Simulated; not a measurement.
# Ti6C4Al2, a composed functional: a self-consistent calculation at fixed positions

Program: an electronic-structure code (development build), plane waves with its own PAW datasets. The cell matches entry 7221324 of the Crystallography Open Database, at 1.018 times its volume per atom.

## Input

Lengths are in Å, energies in eV and positions fractional. Keys for the starting density, mixing and convergence are left out.

```yaml
crystal:
  lattice:
    - [1.544899, 2.675844, 0.0]
    - [-1.544899, 2.675844, 0.0]
    - [0.0, 0.0, 18.838519]
  atoms:
    - { symbol: Ti, position: [0.0, 0.0, 0.0] }
    - { symbol: Ti, position: [0.0, 0.0, 0.5] }
    - { symbol: C, position: [0.3333, 0.3334, 0.5701] }
    - { symbol: C, position: [0.6666, 0.6667, 0.0701] }
    - { symbol: C, position: [0.3333, 0.3334, 0.9299] }
    - { symbol: C, position: [0.6667, 0.6667, 0.4299] }
    - { symbol: Ti, position: [0.3333, 0.3334, 0.129] }
    - { symbol: Ti, position: [0.6666, 0.6667, 0.629] }
    - { symbol: Ti, position: [0.3333, 0.3334, 0.371] }
    - { symbol: Ti, position: [0.6667, 0.6667, 0.871] }
    - { symbol: Al, position: [0.0, 0.0, 0.25] }
    - { symbol: Al, position: [0.0, 0.0, 0.75] }
kpoints:
  mp_grid: { grid: [7, 7, 1], shift: [0.0, 0.0, 0.5] }
magnetization:
  spin_polarized: false
scf:
  occupations: { method: fermi_dirac }
  lower_state_search: "off"
hamiltonian:
  pseudopotentials: { kind: paw }
  xc: { exchange: pbe, correlation: lda }
basis:
  ecutwfc: 420
```

## Result

- Free energy: -17269.9031 eV per cell, -1439.1586 eV per atom (its zero depends on the PAW datasets)
- Energy extrapolated to zero smearing: -17269.8350 eV per cell
- Valence electrons: 94
- k-points at the start of the run: 16
- Spin: not polarised

Electrons near each atom are the smooth valence density's integral over a sphere (radii in Å: Ti 1.40, C 1.06, Al 1.40). The spheres may overlap, only waves up to 11 Å⁻¹ are summed, and the values aren't ionic charges.

| Atom | Electrons |
|---|---|
| Ti 1 | 11.33 |
| Ti 2 | 11.33 |
| C 3 | 3.99 |
| C 4 | 3.99 |
| C 5 | 3.99 |
| C 6 | 3.99 |
| Ti 7 | 11.26 |
| Ti 8 | 11.26 |
| Ti 9 | 11.26 |
| Ti 10 | 11.26 |
| Al 11 | 2.10 |
| Al 12 | 2.10 |

Long-wave Fourier components of the smooth valence density, as its integral over the cell times exp(-iG·r), in electrons:

| h k l | d, Å | Re | Im |
|---|---|---|---|
| 0 0 2 | 9.419 | 24.9 | 0.00 |
| 0 0 4 | 4.710 | -18.3 | 0.00 |
| 0 0 6 | 3.140 | 9.33 | 0.00 |
| 1 1 0 | 2.676 | -3.64 | 0.00 |
| 1 0 0 | 2.676 | -3.64 | 0.00 |
| 0 1 0 | 2.676 | -3.64 | 0.01 |
| 1 1 1 | 2.649 | 13.3 | 0.00 |
| 1 1 -1 | 2.649 | -13.3 | 0.00 |
| 1 0 1 | 2.649 | -13.3 | 0.00 |
| 1 0 -1 | 2.649 | 13.3 | 0.00 |
| 0 1 1 | 2.649 | -13.3 | 0.00 |
| 0 1 -1 | 2.649 | 13.3 | 0.00 |
| 1 1 2 | 2.574 | 10.3 | 0.00 |
| 1 1 -2 | 2.574 | 10.3 | 0.00 |

This state isn't known to be the ground state.
